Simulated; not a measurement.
# SnTmPd2, a composed functional: a self-consistent calculation at fixed positions

Program: an electronic-structure code (development build), plane waves with its own PAW datasets. The cell matches entry 1522425 of the Crystallography Open Database, at 1.014 times its volume per atom.

## Input

Lengths are in Å, energies in eV and positions fractional. Keys for the starting density, mixing and convergence are left out.

```yaml
crystal:
  lattice:
    - [0.0, 3.386174, 3.386174]
    - [3.386174, 0.0, 3.386174]
    - [3.386174, 3.386174, 0.0]
  atoms:
    - { symbol: Sn, position: [0.0, 0.0, 0.0] }
    - { symbol: Tm, position: [0.5, 0.5, 0.5] }
    - { symbol: Pd, position: [0.25, 0.25, 0.25] }
    - { symbol: Pd, position: [0.75, 0.75, 0.75] }
kpoints:
  mp_grid: { grid: [5, 5, 5], shift: [0.0, 0.0, 0.0] }
magnetization:
  spin_polarized: false
scf:
  occupations: { method: methfessel_paxton, width: 0.1325 }
  lower_state_search: "off"
hamiltonian:
  pseudopotentials: { kind: paw }
  xc: { exchange: pbe, correlation: lda }
basis:
  ecutwfc: 420
```

## Result

- Free energy: -33124.5915 eV per cell, -8281.1479 eV per atom (its zero depends on the PAW datasets)
- Energy extrapolated to zero smearing: -33124.5921 eV per cell
- Valence electrons: 73
- k-points at the start of the run: 10
- Spin: not polarised

Electrons near each atom are the smooth valence density's integral over a sphere (radii in Å: Sn 1.40, Tm 1.40, Pd 1.40). The spheres may overlap, only waves up to 11 Å⁻¹ are summed, and the values aren't ionic charges.

| Atom | Electrons |
|---|---|
| Sn 1 | 12.30 |
| Tm 2 | 21.07 |
| Pd 3 | 17.30 |
| Pd 4 | 17.30 |

Long-wave Fourier components of the smooth valence density, as its integral over the cell times exp(-iG·r), in electrons:

| h k l | d, Å | Re | Im |
|---|---|---|---|
| 0 0 1 | 3.910 | -8.08 | 0.00 |
| 0 1 0 | 3.910 | -8.08 | 0.00 |
| 1 0 0 | 3.910 | -8.08 | 0.00 |
| 1 1 1 | 3.910 | -8.08 | 0.00 |
| 0 1 1 | 3.386 | 0.29 | 0.00 |
| 1 0 1 | 3.386 | 0.29 | 0.00 |
| 1 1 0 | 3.386 | 0.29 | 0.00 |
| 1 2 1 | 2.394 | 39.0 | 0.00 |
| 2 1 1 | 2.394 | 39.0 | 0.00 |
| 0 1 -1 | 2.394 | 39.0 | 0.00 |
| 1 0 -1 | 2.394 | 39.0 | 0.00 |
| 1 1 2 | 2.394 | 39.0 | 0.00 |
| 1 -1 0 | 2.394 | 39.0 | 0.00 |
| 0 1 2 | 2.042 | -6.55 | 0.00 |

This state isn't known to be the ground state.
